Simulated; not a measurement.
# Au2Yb2Sb2, a composed functional: a self-consistent calculation at fixed positions

Program: an electronic-structure code (development build), plane waves with its own PAW datasets. The cell is disordered. It was generated, and needn't be a real material.

## Input

Lengths are in Å, energies in eV and positions fractional. Keys for the starting density, mixing and convergence are left out.

```yaml
crystal:
  lattice:
    - [6.354434, 0.096002, -1.198839]
    - [-0.254081, 5.043384, 0.190875]
    - [0.579461, -0.983984, 4.671575]
  atoms:
    - { symbol: Au, position: [0.691889, 0.967816, 0.679636] }
    - { symbol: Au, position: [0.291528, 0.915333, 0.793588] }
    - { symbol: Yb, position: [0.015878, 0.405103, 0.619667] }
    - { symbol: Yb, position: [0.949187, 0.839824, 0.180206] }
    - { symbol: Sb, position: [0.393228, 0.160423, 0.345641] }
    - { symbol: Sb, position: [0.570832, 0.482355, 0.86644] }
kpoints:
  mp_grid: { grid: [3, 4, 4], shift: [0.5, 0.0, 0.0] }
magnetization:
  spin_polarized: false
scf:
  occupations: { method: fermi_dirac }
  lower_state_search: "off"
hamiltonian:
  pseudopotentials: { kind: paw }
  xc: { exchange: { pbe: 0.38, slater: 0.62 }, correlation: pbe }
basis:
  ecutwfc: 420
```

## Result

- Free energy: -65743.1678 eV per cell, -10957.1946 eV per atom (its zero depends on the PAW datasets)
- Energy extrapolated to zero smearing: -65743.0509 eV per cell
- Valence electrons: 116
- k-points at the start of the run: 26
- Spin: not polarised

Electrons near each atom are the smooth valence density's integral over a sphere (radii in Å: Au 1.40, Yb 1.40, Sb 1.40). The spheres may overlap, only waves up to 11 Å⁻¹ are summed, and the values aren't ionic charges.

| Atom | Electrons |
|---|---|
| Au 1 | 17.96 |
| Au 2 | 17.93 |
| Yb 3 | 22.06 |
| Yb 4 | 22.07 |
| Sb 5 | 13.16 |
| Sb 6 | 13.10 |

Long-wave Fourier components of the smooth valence density, as the integral over the cell of the density times exp(-iG·r), in electrons:

| h k l | d, Å | Re | Im |
|---|---|---|---|
| 1 0 0 | 6.444 | 9.62 | 1.58 |
| 0 1 0 | 4.970 | 17.6 | 5.48 |
| 0 0 1 | 4.723 | -7.36 | 23.5 |
| 1 -1 0 | 4.042 | -1.91 | -12.3 |
| 1 0 -1 | 3.950 | -5.46 | 13.0 |
| 1 1 0 | 3.837 | -15.4 | 7.53 |
| 0 1 -1 | 3.773 | -2.79 | 27.0 |
| 1 0 1 | 3.683 | -7.42 | -9.78 |
| 1 1 -1 | 3.281 | 0.03 | 4.31 |
| 1 -1 1 | 3.231 | -5.60 | -44.5 |
| 2 0 0 | 3.222 | 18.3 | 6.56 |
| 0 1 1 | 3.156 | 8.36 | 9.70 |
| 1 -1 -1 | 2.932 | 39.8 | 7.46 |
| 2 -1 0 | 2.772 | -21.2 | 22.2 |

This state isn't known to be the ground state.
